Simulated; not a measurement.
# Tl3Y3Mg3, a composed functional: a self-consistent calculation at fixed positions

Program: an electronic-structure code (development build), plane waves with its own PAW datasets. The cell is strained, with displaced atoms. It was generated, and needn't be a real material.

## Input

Lengths are in Å, energies in eV and positions fractional. Keys for the starting density, mixing and convergence are left out.

```yaml
crystal:
  lattice:
    - [3.92088, 6.480959, 0.069511]
    - [-3.678663, 6.341114, 0.041597]
    - [0.017104, 0.039305, 4.60743]
  atoms:
    - { symbol: Tl, position: [0.338127, 0.325544, 0.494379] }
    - { symbol: Tl, position: [0.656435, 0.668413, 0.49354] }
    - { symbol: "Y", position: [0.56694, 0.431992, 0.99732] }
    - { symbol: "Y", position: [0.416746, 0.010189, 0.025056] }
    - { symbol: "Y", position: [0.00793, 0.577629, 0.000894] }
    - { symbol: Tl, position: [0.001669, 0.997292, 0.014168] }
    - { symbol: Mg, position: [0.239941, 0.756953, 0.502438] }
    - { symbol: Mg, position: [0.764551, 0.993699, 0.48527] }
    - { symbol: Mg, position: [0.011277, 0.240516, 0.505021] }
kpoints:
  mp_grid: { grid: [2, 2, 2], shift: [0, 0, 0] }
magnetization:
  spin_polarized: false
scf:
  occupations: { method: fermi_dirac }
hamiltonian:
  pseudopotentials: { kind: paw }
  xc:
    exchange: pbe
    correlation: pbe
    exx: { coeff: 0.352, omega: 0.253 }
basis:
  ecutwfc: 420
```

## Result

The hybrid ran on the mesh above. Its free energy and density were then corrected to a 3×3×4 mesh, by adding the change that a PBE run showed between the two meshes.

- Free energy: -51680.1597 eV per cell, -5742.2400 eV per atom (its zero depends on the PAW datasets)
- Valence electrons: 102
- k-points at the start of the run: 8
- Spin: not polarised

Electrons near each atom are the smooth valence density's integral over a sphere (radii in Å: Tl 1.40, Y 1.40, Mg 1.40). The spheres may overlap, only waves up to 11 Å⁻¹ are summed, and the values aren't ionic charges.

| Atom | Electrons |
|---|---|
| Tl 1 | 11.59 |
| Tl 2 | 11.54 |
| Y 3 | 8.73 |
| Y 4 | 8.75 |
| Y 5 | 8.72 |
| Tl 6 | 11.54 |
| Mg 7 | 8.99 |
| Mg 8 | 8.97 |
| Mg 9 | 8.98 |

Long-wave Fourier components of the smooth valence density, as the integral over the cell of the density times exp(-iG·r), in electrons:

| h k l | d, Å | Re | Im |
|---|---|---|---|
| 1 0 0 | 6.643 | 2.40 | -2.28 |
| 0 1 0 | 6.430 | 3.34 | 0.28 |
| 1 1 0 | 6.407 | 2.88 | 0.52 |
| 0 0 1 | 4.607 | -12.2 | -3.12 |
| 1 0 1 | 3.812 | 4.30 | 0.31 |
| 1 -1 0 | 3.798 | 13.3 | 3.07 |
| 2 1 0 | 3.784 | 10.5 | -1.89 |
| 1 1 1 | 3.771 | 4.47 | 1.47 |
| 1 0 -1 | 3.760 | 3.55 | -0.74 |
| 0 1 1 | 3.750 | 3.09 | -2.32 |
| 0 1 -1 | 3.740 | 2.69 | 2.17 |
| 1 1 -1 | 3.711 | 3.37 | 0.08 |
| 1 2 0 | 3.665 | 9.55 | 5.64 |
| 2 0 0 | 3.321 | 6.38 | -0.89 |

This state isn't known to be the ground state.
